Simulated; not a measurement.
# Sb2ErTl, r2SCAN: a self-consistent calculation at fixed positions

Program: an electronic-structure code (development build), plane waves with its own PAW datasets. The cell is a known structure type with other elements put in, then strained and with its atoms displaced. It was generated, and needn't be a real material.

## Input

Lengths are in Å, energies in eV and positions fractional. Keys for the starting density, mixing and convergence are left out.

```yaml
crystal:
  lattice:
    - [4.100968, 0.03937, 0.035675]
    - [-2.016389, 3.455143, -0.014949]
    - [0.04476, -2.310239, 7.649227]
  atoms:
    - { symbol: Sb, position: [0.177651, 0.41056, 0.710153] }
    - { symbol: Sb, position: [0.741231, 0.511594, 0.301766] }
    - { symbol: Er, position: [0.511408, 0.011353, 0.484432] }
    - { symbol: Tl, position: [0.973068, 0.014786, 0.989866] }
kpoints:
  mp_grid: { grid: [5, 5, 3], shift: [0.0, 0.5, 0.0] }
magnetization:
  spin_polarized: false
scf:
  occupations: { method: cold, width: 0.2069 }
hamiltonian:
  pseudopotentials: { kind: paw }
  xc: r2scan
basis:
  ecutwfc: 500
```

## Result

- Free energy: -36553.1413 eV per cell, -9138.2853 eV per atom (its zero depends on the PAW datasets)
- Energy extrapolated to zero smearing: -36553.1200 eV per cell
- Valence electrons: 65
- k-points at the start of the run: 38
- Spin: not polarised

Electrons near each atom are the smooth valence density's integral over a sphere (radii in Å: Sb 1.40, Er 1.40, Tl 1.40). The spheres may overlap, only waves up to 11 Å⁻¹ are summed, and the values aren't ionic charges.

| Atom | Electrons |
|---|---|
| Sb 1 | 13.23 |
| Sb 2 | 13.36 |
| Er 3 | 20.35 |
| Tl 4 | 11.24 |

Long-wave Fourier components of the smooth valence density, as its integral over the cell times exp(-iG·r), in electrons:

| h k l | d, Å | Re | Im |
|---|---|---|---|
| 0 0 1 | 7.650 | -16.4 | -0.97 |
| 0 0 2 | 3.825 | 7.07 | 5.68 |
| 1 0 0 | 3.528 | -4.11 | 3.57 |
| 1 -1 0 | 3.454 | -5.78 | 2.06 |
| 0 1 -1 | 3.434 | -8.27 | 1.31 |
| 1 0 -1 | 3.386 | 4.51 | -7.46 |
| 1 -1 1 | 3.362 | 3.67 | 4.51 |
| 0 1 0 | 3.327 | 5.27 | -6.27 |
| 1 0 1 | 3.048 | 37.0 | 5.40 |
| 1 -1 -1 | 2.970 | 37.2 | 0.72 |
| 0 1 -2 | 2.970 | 36.7 | 0.07 |
| 1 -1 2 | 2.803 | -0.22 | -0.73 |
| 1 0 -2 | 2.792 | -1.10 | 5.94 |
| 0 1 1 | 2.772 | 1.85 | 1.42 |

This state isn't known to be the ground state.
